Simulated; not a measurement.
# Co, a composed functional: a self-consistent calculation at fixed positions

Program: an electronic-structure code (development build), plane waves with its own PAW datasets. The cell is a known structure type with other elements put in, at an estimated volume. It was generated, and needn't be a real material.

## Input

Lengths are in Å, energies in eV and positions fractional. Keys for the starting density, mixing and convergence are left out.

```yaml
crystal:
  lattice:
    - [0.0, 1.793838, 1.793838]
    - [1.793838, 0.0, 1.793838]
    - [1.793838, 1.793838, 0.0]
  atoms:
    - { symbol: Co, position: [0.0, 0.0, 0.0], spin: 2.1 }
  symmetry: { detect: false, time_reversal: true }
kpoints:
  mp_grid: { grid: [8, 8, 8], shift: [0, 0, 0] }
magnetization:
  spin_polarized: true
scf:
  occupations: { method: fermi_dirac, width: 0.0643 }
hamiltonian:
  pseudopotentials: { kind: paw }
  xc: { exchange: pbe, correlation: pbe, exx: { coeff: 0.218 } }
basis:
  ecutwfc: 420
```

## Result

- Free energy: -5124.5300 eV per cell, -5124.5300 eV per atom (its zero depends on the PAW datasets)
- Energy extrapolated to zero smearing: -5124.5296 eV per cell
- Valence electrons: 17
- k-points at the start of the run: 260
- Spin: collinear
- Total spin moment of the cell: about 1.7 μB

Electrons near each atom are the smooth valence density's integral over a sphere (radii in Å: Co 1.39). The spheres may overlap, only waves up to 11 Å⁻¹ are summed, and the values aren't ionic charges. The spin moments are the program's own, from other spheres that don't overlap.

| Atom | Electrons | Spin moment, μB |
|---|---|---|
| Co 1 | 16.83 | 1.87 |

Long-wave Fourier components of the smooth valence density, as its integral over the cell times exp(-iG·r), in electrons:

| h k l | d, Å | Re | Im |
|---|---|---|---|
| 0 1 0 | 2.071 | 9.83 | 0.00 |
| 1 0 0 | 2.071 | 9.83 | 0.00 |
| 1 1 1 | 2.071 | 9.83 | 0.00 |
| 0 0 1 | 2.071 | 9.83 | 0.00 |
| 0 1 1 | 1.794 | 8.62 | 0.00 |
| 1 0 1 | 1.794 | 8.62 | 0.00 |
| 1 1 0 | 1.794 | 8.62 | 0.00 |
| 1 1 2 | 1.268 | 5.62 | 0.00 |
| 1 2 1 | 1.268 | 5.62 | 0.00 |
| 1 -1 0 | 1.268 | 5.62 | 0.00 |
| 2 1 1 | 1.268 | 5.62 | 0.00 |
| 0 1 -1 | 1.268 | 5.62 | 0.00 |
| 1 0 -1 | 1.268 | 5.62 | 0.00 |
| 0 1 2 | 1.082 | 4.13 | 0.00 |

This state isn't known to be the ground state.
